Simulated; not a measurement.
# Au3In3La3, a composed functional: a self-consistent calculation at fixed positions

Program: an electronic-structure code (development build), plane waves with its own PAW datasets. The cell is strained, with displaced atoms. It was generated, and needn't be a real material.

## Input

Lengths are in Å, energies in eV and positions fractional. Keys for the starting density, mixing and convergence are left out.

```yaml
crystal:
  lattice:
    - [7.708378, -0.039829, -0.170426]
    - [-3.888682, 6.739891, 0.179158]
    - [-0.095171, 0.060578, 4.333018]
  atoms:
    - { symbol: Au, position: [0.007703, 0.027838, 0.488693] }
    - { symbol: In, position: [0.252489, 0.988919, 0.000355] }
    - { symbol: In, position: [0.753965, 0.738989, 0.026108] }
    - { symbol: In, position: [0.992902, 0.237495, 0.023121] }
    - { symbol: Au, position: [0.325188, 0.651732, 0.036622] }
    - { symbol: Au, position: [0.668869, 0.344344, 0.960919] }
    - { symbol: La, position: [0.590699, 0.002369, 0.503072] }
    - { symbol: La, position: [0.411619, 0.389723, 0.486128] }
    - { symbol: La, position: [0.994801, 0.581968, 0.503434] }
kpoints:
  mp_grid: { grid: [3, 3, 4], shift: [0.5, 0.5, 0.0] }
magnetization:
  spin_polarized: false
scf:
  occupations: { method: fermi_dirac }
  lower_state_search: "off"
hamiltonian:
  pseudopotentials: { kind: paw }
  xc: { exchange: rpw86, correlation: lyp }
basis:
  ecutwfc: 420
```

## Result

- Free energy: -75480.6144 eV per cell, -8386.7349 eV per atom (its zero depends on the PAW datasets)
- Energy extrapolated to zero smearing: -75480.5049 eV per cell
- Valence electrons: 129
- k-points at the start of the run: 19
- Spin: not polarised

Electrons near each atom are the smooth valence density's integral over a sphere (radii in Å: Au 1.40, In 1.40, La 1.40). The spheres may overlap, only waves up to 11 Å⁻¹ are summed, and the values aren't ionic charges.

| Atom | Electrons |
|---|---|
| Au 1 | 18.00 |
| In 2 | 11.59 |
| In 3 | 11.58 |
| In 4 | 11.66 |
| Au 5 | 17.94 |
| Au 6 | 18.01 |
| La 7 | 8.24 |
| La 8 | 8.29 |
| La 9 | 8.25 |

Long-wave Fourier components of the smooth valence density, as its integral over the cell times exp(-iG·r), in electrons:

| h k l | d, Å | Re | Im |
|---|---|---|---|
| 0 1 0 | 6.718 | 3.35 | -3.81 |
| 1 -1 0 | 6.710 | 5.97 | -0.12 |
| 1 0 0 | 6.655 | 6.48 | -0.24 |
| 0 0 1 | 4.329 | 23.9 | -4.17 |
| 1 -2 0 | 3.888 | 23.4 | -0.88 |
| 1 1 0 | 3.856 | 26.1 | -9.68 |
| 2 -1 0 | 3.851 | 26.4 | 10.4 |
| 1 -1 -1 | 3.727 | -20.7 | 1.28 |
| 0 1 1 | 3.685 | -11.2 | 3.05 |
| 1 0 -1 | 3.670 | -9.02 | 2.43 |
| 0 1 -1 | 3.594 | -21.0 | 4.30 |
| 1 0 1 | 3.589 | -18.0 | -1.63 |
| 1 -1 1 | 3.554 | -6.66 | -4.97 |
| 0 2 0 | 3.359 | 2.81 | -5.48 |

This state isn't known to be the ground state.
